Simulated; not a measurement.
# P2Cu3K3, PBE: a self-consistent calculation at fixed positions

Program: an electronic-structure code (development build), plane waves with its own PAW datasets. The cell is strained, with displaced atoms. It was generated, and needn't be a real material.

## Input

Lengths are in Å, energies in eV and positions fractional. Keys for the starting density, mixing and convergence are left out.

```yaml
crystal:
  lattice:
    - [2.882927, 5.053866, -0.007858]
    - [-2.867554, 5.04499, -0.002934]
    - [-0.010843, -3.373522, 6.788438]
  atoms:
    - { symbol: P, position: [0.726729, 0.755492, 0.21478] }
    - { symbol: P, position: [0.295192, 0.242949, 0.751155] }
    - { symbol: Cu, position: [0.482489, 0.512959, 0.981716] }
    - { symbol: Cu, position: [0.003995, 0.47551, 0.982763] }
    - { symbol: Cu, position: [0.461568, 0.038597, 0.003819] }
    - { symbol: K, position: [0.505531, 0.521654, 0.520642] }
    - { symbol: K, position: [0.092554, 0.086543, 0.28098] }
    - { symbol: K, position: [0.903901, 0.899666, 0.711461] }
kpoints:
  mp_grid: { grid: [4, 4, 3], shift: [0.5, 0.0, 0.0] }
magnetization:
  spin_polarized: false
scf:
  occupations: { method: fermi_dirac }
  lower_state_search: "off"
hamiltonian:
  pseudopotentials: { kind: paw }
  xc: pbe
basis:
  ecutwfc: 420
```

## Result

- Free energy: -26002.6839 eV per cell, -3250.3355 eV per atom (its zero depends on the PAW datasets)
- Energy extrapolated to zero smearing: -26002.6837 eV per cell
- Valence electrons: 94
- k-points at the start of the run: 24
- Spin: not polarised

Electrons near each atom are the smooth valence density's integral over a sphere (radii in Å: P 1.39, Cu 1.40, K 1.40). The spheres may overlap, only waves up to 11 Å⁻¹ are summed, and the values aren't ionic charges.

| Atom | Electrons |
|---|---|
| P 1 | 4.55 |
| P 2 | 4.64 |
| Cu 3 | 18.59 |
| Cu 4 | 18.42 |
| Cu 5 | 18.60 |
| K 6 | 7.80 |
| K 7 | 7.86 |
| K 8 | 7.86 |

Long-wave Fourier components of the smooth valence density, as its integral over the cell times exp(-iG·r), in electrons:

| h k l | d, Å | Re | Im |
|---|---|---|---|
| 0 0 1 | 6.785 | 43.5 | 4.58 |
| 1 1 -1 | 4.903 | -12.2 | -1.64 |
| 1 0 0 | 4.856 | -13.3 | -5.89 |
| 0 1 0 | 4.848 | -12.3 | -3.88 |
| 1 1 0 | 4.519 | -11.7 | -2.10 |
| 1 0 -1 | 4.495 | -11.4 | -4.80 |
| 0 1 -1 | 4.480 | -12.0 | -0.39 |
| 1 1 -2 | 3.588 | -13.8 | -3.46 |
| 0 1 1 | 3.564 | -13.4 | -10.2 |
| 1 0 1 | 3.563 | -12.8 | -6.62 |
| 0 0 2 | 3.392 | 35.9 | 3.16 |
| 1 1 1 | 3.166 | -31.1 | -0.30 |
| 1 0 -2 | 3.162 | -30.1 | -6.80 |
| 0 1 -2 | 3.154 | -31.0 | 2.22 |

This state isn't known to be the ground state.
